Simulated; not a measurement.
# Sr3As3Na3, r2SCAN0: a self-consistent calculation at fixed positions

Program: an electronic-structure code (development build), plane waves with its own PAW datasets. The cell is strained, with displaced atoms. It was generated, and needn't be a real material.

## Input

Lengths are in Å, energies in eV and positions fractional. Keys for the starting density, mixing and convergence are left out.

```yaml
crystal:
  lattice:
    - [3.886662, 6.931085, -0.140372]
    - [-3.730765, 6.841077, 0.137746]
    - [-0.162878, -0.000888, 4.62151]
  atoms:
    - { symbol: Sr, position: [0.579489, 0.419238, 0.504432] }
    - { symbol: Sr, position: [0.445822, 0.992847, 0.515171] }
    - { symbol: Sr, position: [0.01632, 0.598964, 0.462601] }
    - { symbol: As, position: [0.00156, 0.996044, 0.518272] }
    - { symbol: As, position: [0.337906, 0.328467, 0.985086] }
    - { symbol: As, position: [0.657993, 0.637297, 0.00673] }
    - { symbol: Na, position: [0.268271, 0.748288, 0.009119] }
    - { symbol: Na, position: [0.766836, 0.028652, 0.027569] }
    - { symbol: Na, position: [0.988554, 0.275232, 0.996894] }
kpoints:
  mp_grid: { grid: [2, 2, 2], shift: [0, 0, 0] }
magnetization:
  spin_polarized: false
scf:
  occupations: { method: fermi_dirac }
hamiltonian:
  pseudopotentials: { kind: paw }
  xc: r2scan0
basis:
  ecutwfc: 500
```

## Result

The hybrid ran on the mesh above. Its free energy and density were then corrected to a 3×3×4 mesh, by adding the change that an r2SCAN run showed between the two meshes.

- Free energy: -29730.0562 eV per cell, -3303.3396 eV per atom (its zero depends on the PAW datasets)
- Valence electrons: 102
- k-points at the start of the run: 8
- Spin: not polarised

Electrons near each atom are the smooth valence density's integral over a sphere (radii in Å: Sr 1.40, As 1.40, Na 1.40). The spheres may overlap, only waves up to 11 Å⁻¹ are summed, and the values aren't ionic charges.

| Atom | Electrons |
|---|---|
| Sr 1 | 8.03 |
| Sr 2 | 7.98 |
| Sr 3 | 8.00 |
| As 4 | 14.08 |
| As 5 | 14.12 |
| As 6 | 14.15 |
| Na 7 | 8.40 |
| Na 8 | 8.37 |
| Na 9 | 8.38 |

Long-wave Fourier components of the smooth valence density, as the integral over the cell of the density times exp(-iG·r), in electrons:

| h k l | d, Å | Re | Im |
|---|---|---|---|
| 1 1 0 | 6.885 | 7.38 | 0.12 |
| 1 0 0 | 6.721 | 0.42 | 0.63 |
| 0 1 0 | 6.590 | -0.61 | -1.57 |
| 0 0 1 | 4.612 | 15.7 | -0.23 |
| 2 1 0 | 3.970 | 22.1 | 2.89 |
| 1 0 -1 | 3.920 | -14.4 | 1.08 |
| 0 1 1 | 3.895 | -12.7 | -2.19 |
| 1 2 0 | 3.889 | 22.1 | 10.1 |
| 1 1 1 | 3.833 | -7.50 | -3.29 |
| 1 1 -1 | 3.830 | -9.39 | -4.94 |
| 1 -1 0 | 3.801 | 18.1 | 2.99 |
| 1 0 1 | 3.696 | -9.68 | -0.78 |
| 0 1 -1 | 3.673 | -17.1 | -4.88 |
| 2 2 0 | 3.442 | 0.11 | -1.20 |

This state isn't known to be the ground state.
